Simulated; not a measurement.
# In5YbRh, PBE: a self-consistent calculation at fixed positions

Program: an electronic-structure code (development build), plane waves with its own PAW datasets. The cell matches entry 1536989 of the Crystallography Open Database, at 0.990 times its volume per atom.

## Input

Lengths are in Å, energies in eV and positions fractional. Keys for the starting density, mixing and convergence are left out.

```yaml
crystal:
  lattice:
    - [4.57996, 0.0, 0.0]
    - [0.0, 4.57996, 0.0]
    - [0.0, 0.0, 7.417318]
  atoms:
    - { symbol: In, position: [0.5, 0.5, 0.0] }
    - { symbol: Yb, position: [0.0, 0.0, 0.0] }
    - { symbol: Rh, position: [0.0, 0.0, 0.5] }
    - { symbol: In, position: [0.5, 0.0, 0.30078] }
    - { symbol: In, position: [0.0, 0.5, 0.30078] }
    - { symbol: In, position: [0.5, 0.0, 0.69922] }
    - { symbol: In, position: [0.0, 0.5, 0.69922] }
kpoints:
  mp_grid: { grid: [4, 4, 3], shift: [0.0, 0.0, 0.0] }
magnetization:
  spin_polarized: false
scf:
  occupations: { method: fermi_dirac }
  lower_state_search: "off"
hamiltonian:
  pseudopotentials: { kind: paw }
  xc: pbe
basis:
  ecutwfc: 420
```

## Result

- Free energy: -48189.7002 eV per cell, -6884.2429 eV per atom (its zero depends on the PAW datasets)
- Energy extrapolated to zero smearing: -48189.6379 eV per cell
- Valence electrons: 106
- k-points at the start of the run: 12
- Spin: not polarised

Electrons near each atom are the smooth valence density's integral over a sphere (radii in Å: In 1.40, Yb 1.40, Rh 1.40). The spheres may overlap, only waves up to 11 Å⁻¹ are summed, and the values aren't ionic charges.

| Atom | Electrons |
|---|---|
| In 1 | 11.52 |
| Yb 2 | 22.11 |
| Rh 3 | 16.39 |
| In 4 | 11.55 |
| In 5 | 11.55 |
| In 6 | 11.55 |
| In 7 | 11.55 |

Long-wave Fourier components of the smooth valence density, as its integral over the cell times exp(-iG·r), in electrons:

| h k l | d, Å | Re | Im |
|---|---|---|---|
| 0 0 1 | 7.417 | 3.55 | 0.00 |
| 0 1 0 | 4.580 | 23.8 | 0.00 |
| 1 0 0 | 4.580 | 23.8 | 0.00 |
| 0 1 1 | 3.897 | -3.35 | 0.00 |
| 0 1 -1 | 3.897 | -3.35 | 0.00 |
| 1 0 1 | 3.897 | -3.35 | 0.00 |
| 1 0 -1 | 3.897 | -3.35 | 0.00 |
| 0 0 2 | 3.709 | 11.2 | 0.00 |
| 1 1 0 | 3.239 | 4.35 | 0.00 |
| 1 -1 0 | 3.239 | 4.35 | 0.00 |
| 1 1 1 | 2.968 | 22.5 | 0.00 |
| 1 1 -1 | 2.968 | 22.5 | 0.00 |
| 1 -1 1 | 2.968 | 22.5 | 0.00 |
| 1 -1 -1 | 2.968 | 22.5 | 0.00 |

This state isn't known to be the ground state.
